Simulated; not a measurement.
# Cu4Si2Mg2S8, PBE: a self-consistent calculation at fixed positions

Program: an electronic-structure code (development build), plane waves with its own PAW datasets. The cell is strained, with displaced atoms. It was generated, and needn't be a real material.

## Input

Lengths are in Å, energies in eV and positions fractional. Keys for the starting density, mixing and convergence are left out.

```yaml
crystal:
  lattice:
    - [7.260745, 0.105879, -0.200345]
    - [0.09027, 6.484085, 0.077067]
    - [-0.163683, 0.073852, 6.443169]
  atoms:
    - { symbol: Cu, position: [0.259027, 0.180614, 0.494315] }
    - { symbol: Cu, position: [0.232487, 0.827873, 0.982625] }
    - { symbol: Cu, position: [0.745612, 0.164505, 0.526961] }
    - { symbol: Cu, position: [0.755185, 0.821996, 0.985541] }
    - { symbol: Si, position: [0.006486, 0.307264, 0.003283] }
    - { symbol: Si, position: [0.506412, 0.69318, 0.512168] }
    - { symbol: Mg, position: [0.002136, 0.661031, 0.50633] }
    - { symbol: Mg, position: [0.509669, 0.338557, 0.99624] }
    - { symbol: S, position: [0.234973, 0.151778, 0.098002] }
    - { symbol: S, position: [0.266972, 0.836978, 0.622186] }
    - { symbol: S, position: [0.779675, 0.150382, 0.135173] }
    - { symbol: S, position: [0.746601, 0.819182, 0.641299] }
    - { symbol: S, position: [0.989462, 0.3371, 0.63203] }
    - { symbol: S, position: [0.487373, 0.699318, 0.159719] }
    - { symbol: S, position: [0.997442, 0.644415, 0.105077] }
    - { symbol: S, position: [0.507391, 0.384382, 0.599303] }
kpoints:
  mp_grid: { grid: [3, 3, 3], shift: [0.0, 0.0, 0.5] }
magnetization:
  spin_polarized: false
scf:
  occupations: { method: fermi_dirac }
  lower_state_search: "off"
hamiltonian:
  pseudopotentials: { kind: paw }
  xc: pbe
basis:
  ecutwfc: 420
```

## Result

- Free energy: -38846.0628 eV per cell, -2427.8789 eV per atom (its zero depends on the PAW datasets)
- Energy extrapolated to zero smearing: -38846.0626 eV per cell
- Valence electrons: 152
- k-points at the start of the run: 14
- Spin: not polarised

Electrons near each atom are the smooth valence density's integral over a sphere (radii in Å: Cu 1.40, Si 1.40, Mg 1.40, S 1.32). The spheres may overlap, only waves up to 11 Å⁻¹ are summed, and the values aren't ionic charges.

| Atom | Electrons |
|---|---|
| Cu 1 | 18.49 |
| Cu 2 | 18.85 |
| Cu 3 | 18.72 |
| Cu 4 | 18.85 |
| Si 5 | 3.87 |
| Si 6 | 4.10 |
| Mg 7 | 9.33 |
| Mg 8 | 8.99 |
| S 9 | 5.66 |
| S 10 | 5.58 |
| S 11 | 5.49 |
| S 12 | 5.66 |
| S 13 | 5.51 |
| S 14 | 5.47 |
| S 15 | 5.53 |
| S 16 | 5.61 |

Long-wave Fourier components of the smooth valence density, as its integral over the cell times exp(-iG·r), in electrons:

| h k l | d, Å | Re | Im |
|---|---|---|---|
| 1 0 0 | 7.251 | 1.90 | 0.77 |
| 0 1 0 | 6.481 | 20.6 | 2.10 |
| 0 0 1 | 6.435 | -0.09 | 6.65 |
| 1 0 -1 | 4.946 | -1.77 | -0.64 |
| 1 1 0 | 4.904 | 0.07 | 10.3 |
| 1 -1 0 | 4.763 | 0.97 | -10.1 |
| 1 0 1 | 4.690 | -8.76 | 0.54 |
| 0 1 1 | 4.623 | 0.23 | 41.8 |
| 0 1 -1 | 4.511 | 3.49 | 39.1 |
| 1 1 -1 | 3.934 | 9.16 | -2.93 |
| 1 -1 -1 | 3.929 | 6.65 | -0.73 |
| 1 1 1 | 3.868 | 5.40 | 1.50 |
| 1 -1 1 | 3.735 | 7.49 | -4.92 |
| 2 0 0 | 3.626 | -43.9 | -0.91 |

This state isn't known to be the ground state.
